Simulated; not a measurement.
# B6Cr3Er2, a composed functional: a self-consistent calculation at fixed positions

Program: an electronic-structure code (development build), plane waves with its own PAW datasets. The cell is a known structure type with other elements put in, at an estimated volume. It was generated, and needn't be a real material.

## Input

Lengths are in Å, energies in eV and positions fractional. Keys for the starting density, mixing and convergence are left out.

```yaml
crystal:
  lattice:
    - [3.95349426, 4.4314462, 0.0]
    - [3.95349426, -4.4314462, 0.0]
    - [0.0, 0.0, -3.55460239]
  atoms:
    - { symbol: B, position: [0.326, 0.326, 0.5] }
    - { symbol: B, position: [0.674, 0.674, 0.5] }
    - { symbol: Cr, position: [0.0, 0.0, 0.5] }
    - { symbol: B, position: [0.391, 0.077, 0.5] }
    - { symbol: B, position: [0.609, 0.923, 0.5] }
    - { symbol: B, position: [0.077, 0.391, 0.5] }
    - { symbol: B, position: [0.923, 0.609, 0.5] }
    - { symbol: Cr, position: [0.2246, 0.2246, 0.0] }
    - { symbol: Cr, position: [0.7754, 0.7754, 0.0] }
    - { symbol: Er, position: [0.2728, 0.7272, 0.0] }
    - { symbol: Er, position: [0.7272, 0.2728, 0.0] }
kpoints:
  mp_grid: { grid: [3, 3, 5], shift: [0.5, 0.5, 0.5] }
magnetization:
  spin_polarized: false
scf:
  occupations: { method: cold, width: 0.097 }
hamiltonian:
  pseudopotentials: { kind: paw }
  xc: { exchange: r2scan, correlation: pbesol }
basis:
  ecutwfc: 500
```

## Result

- Free energy: -35319.2388 eV per cell, -3210.8399 eV per atom (its zero depends on the PAW datasets)
- Energy extrapolated to zero smearing: -35319.2329 eV per cell
- Valence electrons: 104
- k-points at the start of the run: 12
- Spin: not polarised

Electrons near each atom are the smooth valence density's integral over a sphere (radii in Å: B 1.15, Cr 1.40, Er 1.40). The spheres may overlap, only waves up to 11 Å⁻¹ are summed, and the values aren't ionic charges.

| Atom | Electrons |
|---|---|
| B 1 | 3.73 |
| B 2 | 3.73 |
| Cr 3 | 13.75 |
| B 4 | 3.42 |
| B 5 | 3.42 |
| B 6 | 3.42 |
| B 7 | 3.42 |
| Cr 8 | 14.23 |
| Cr 9 | 14.23 |
| Er 10 | 20.07 |
| Er 11 | 20.07 |

Long-wave Fourier components of the smooth valence density, as its integral over the cell times exp(-iG·r), in electrons:

| h k l | d, Å | Re | Im |
|---|---|---|---|
| 0 1 0 | 5.900 | 9.24 | 0.00 |
| 1 0 0 | 5.900 | 9.24 | 0.00 |
| 1 -1 0 | 4.431 | 1.36 | 0.00 |
| 1 1 0 | 3.954 | 13.7 | 0.00 |
| 0 0 1 | 3.555 | 31.9 | 0.00 |
| 0 1 1 | 3.045 | -9.61 | 0.00 |
| 0 1 -1 | 3.045 | -9.61 | 0.00 |
| 1 0 1 | 3.045 | -9.61 | 0.00 |
| 1 0 -1 | 3.045 | -9.61 | 0.00 |
| 0 2 0 | 2.950 | -35.4 | 0.00 |
| 2 0 0 | 2.950 | -35.4 | 0.00 |
| 1 -1 1 | 2.773 | -18.0 | 0.00 |
| 1 -1 -1 | 2.773 | -18.0 | 0.00 |
| 1 -2 0 | 2.767 | 21.3 | 0.00 |

This state isn't known to be the ground state.
